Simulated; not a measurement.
# SrO6B2Sn, r2SCAN: a self-consistent calculation at fixed positions

Program: an electronic-structure code (development build), plane waves with its own PAW datasets. The cell is disordered. It was generated, and needn't be a real material.

## Input

Lengths are in Å, energies in eV and positions fractional. Keys for the starting density, mixing and convergence are left out.

```yaml
crystal:
  lattice:
    - [4.446159, 0.335658, 0.539124]
    - [-0.037736, 5.342858, -0.270002]
    - [0.498315, -0.43504, 5.086069]
  atoms:
    - { symbol: Sr, position: [0.631133, 0.177988, 0.02835] }
    - { symbol: O, position: [0.990397, 0.894373, 0.264323] }
    - { symbol: O, position: [0.857731, 0.810203, 0.60039] }
    - { symbol: O, position: [0.447171, 0.66488, 0.00924] }
    - { symbol: O, position: [0.761355, 0.293426, 0.520894] }
    - { symbol: O, position: [0.97563, 0.520276, 0.33675] }
    - { symbol: O, position: [0.134646, 0.825914, 0.901662] }
    - { symbol: B, position: [0.987412, 0.51663, 0.750495] }
    - { symbol: B, position: [0.607468, 0.735021, 0.334641] }
    - { symbol: Sn, position: [0.238817, 0.088881, 0.579762] }
kpoints:
  mp_grid: { grid: [4, 4, 4], shift: [0.0, 0.0, 0.5] }
magnetization:
  spin_polarized: false
scf:
  occupations: { method: fermi_dirac, width: 0.0203 }
  lower_state_search: "off"
hamiltonian:
  pseudopotentials: { kind: paw }
  xc: r2scan
basis:
  ecutwfc: 500
```

## Result

- Free energy: -13297.9216 eV per cell, -1329.7922 eV per atom (its zero depends on the PAW datasets)
- Energy extrapolated to zero smearing: -13297.9215 eV per cell
- Valence electrons: 66
- k-points at the start of the run: 32
- Spin: not polarised

Electrons near each atom are the smooth valence density's integral over a sphere (radii in Å: Sr 1.40, O 0.95, B 1.15, Sn 1.40). The spheres may overlap, only waves up to 11 Å⁻¹ are summed, and the values aren't ionic charges.

| Atom | Electrons |
|---|---|
| Sr 1 | 8.06 |
| O 2 | 5.48 |
| O 3 | 5.57 |
| O 4 | 5.42 |
| O 5 | 5.50 |
| O 6 | 5.40 |
| O 7 | 5.50 |
| B 8 | 2.19 |
| B 9 | 2.27 |
| Sn 10 | 12.23 |

Long-wave Fourier components of the smooth valence density, as its integral over the cell times exp(-iG·r), in electrons:

| h k l | d, Å | Re | Im |
|---|---|---|---|
| 0 1 0 | 5.278 | 9.49 | 3.17 |
| 0 0 1 | 4.957 | -6.85 | 1.12 |
| 1 0 0 | 4.373 | 8.95 | 0.59 |
| 0 1 -1 | 3.923 | -5.41 | 2.14 |
| 1 0 1 | 3.708 | -5.45 | -2.24 |
| 1 1 0 | 3.532 | 4.71 | -0.61 |
| 0 1 1 | 3.367 | -1.47 | 11.1 |
| 1 -1 0 | 3.224 | -1.65 | -13.2 |
| 1 -1 1 | 3.086 | -2.77 | 10.3 |
| 1 1 1 | 2.986 | 14.9 | 6.33 |
| 1 0 -1 | 2.972 | -14.7 | 0.23 |
| 1 1 -1 | 2.779 | 7.73 | 7.23 |
| 0 2 0 | 2.639 | -4.89 | -2.13 |
| 0 2 -1 | 2.492 | -5.64 | 2.15 |

This state isn't known to be the ground state.
